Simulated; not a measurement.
# Cl4Cr2Hg, PBEsol with spin-orbit coupling: a self-consistent calculation at fixed positions

Program: an electronic-structure code (development build), plane waves with its own PAW datasets. The cell is a known structure type with other elements put in, at an estimated volume. It was generated, and needn't be a real material.

## Input

Lengths are in Å, energies in eV and positions fractional. Keys for the starting density, mixing and convergence are left out.

```yaml
crystal:
  lattice:
    - [0.0, 5.302281, 0.0]
    - [5.302281, 0.0, 0.0]
    - [2.651141, 2.651141, -5.327957]
  atoms:
    - { symbol: Cl, position: [0.4, 0.4, 0.74] }
    - { symbol: Cl, position: [0.6, 0.14, 0.26] }
    - { symbol: Cl, position: [0.86, 0.86, 0.74] }
    - { symbol: Cl, position: [0.14, 0.6, 0.26] }
    - { symbol: Cr, position: [0.75, 0.25, 0.5], spin: 3, spin_axis: [1.0, 0.0, 0.0] }
    - { symbol: Cr, position: [0.25, 0.75, 0.5], spin: 3, spin_axis: [-0.5, 0.86602, 0.0] }
    - { symbol: Hg, position: [0.0, 0.0, 0.0] }
kpoints:
  mp_grid: { grid: [4, 4, 4], shift: [0.0, 0.0, 0.5] }
magnetization:
  noncollinear: true
  spin_orbit: true
scf:
  occupations: { method: cold, width: 0.0122 }
hamiltonian:
  pseudopotentials: { kind: paw_fr }
  xc: pbesol
basis:
  ecutwfc: 420
```

## Result

- Free energy: -24650.7908 eV per cell, -3521.5415 eV per atom (its zero depends on the PAW datasets)
- Energy extrapolated to zero smearing: -24650.7908 eV per cell
- Valence electrons: 76
- k-points at the start of the run: 40
- Spin: spinor wavefunctions
- Total spin moment of the cell: about (0.2, 0.3, 0.0) μB

Electrons near each atom are the smooth valence density's integral over a sphere (radii in Å: Cl 1.28, Cr 1.40, Hg 1.40). The spheres may overlap, only waves up to 11 Å⁻¹ are summed, and the values aren't ionic charges. The spin moments are the program's own, under a smooth weight round each atom that overlaps its neighbours', so an atom can show some of a neighbour's spin and they needn't add up to the total.

| Atom | Electrons | Spin moment (x, y, z), μB |
|---|---|---|
| Cl 1 | 6.38 | 0.00, 0.01, 0.00 |
| Cl 2 | 6.38 | 0.00, 0.01, 0.00 |
| Cl 3 | 6.38 | 0.00, 0.01, 0.00 |
| Cl 4 | 6.38 | 0.00, 0.01, 0.00 |
| Cr 5 | 13.54 | 2.95, -1.57, 0.00 |
| Cr 6 | 13.54 | -2.83, 1.77, 0.00 |
| Hg 7 | 18.70 | 0.00, 0.00, 0.00 |

Long-wave Fourier components of the smooth valence density, as its integral over the cell times exp(-iG·r), in electrons:

| h k l | d, Å | Re | Im |
|---|---|---|---|
| 0 0 1 | 5.328 | -8.65 | 0.00 |
| 0 1 0 | 4.747 | 14.4 | 0.00 |
| 0 1 1 | 4.747 | 14.4 | 0.00 |
| 1 0 0 | 4.747 | 14.4 | 0.00 |
| 1 0 1 | 4.747 | 14.4 | 0.00 |
| 1 1 1 | 3.749 | -6.46 | 0.00 |
| 1 -1 0 | 3.749 | -6.46 | 0.00 |
| 1 1 0 | 3.066 | 31.9 | 14.1 |
| 1 1 2 | 3.066 | 31.9 | -14.1 |
| 1 -1 1 | 3.066 | 31.9 | 14.1 |
| 1 -1 -1 | 3.066 | 31.9 | -14.1 |
| 0 1 2 | 2.951 | 13.5 | 0.00 |
| 0 1 -1 | 2.951 | 13.5 | 0.00 |
| 1 0 2 | 2.951 | 13.5 | 0.00 |

This state isn't known to be the ground state.
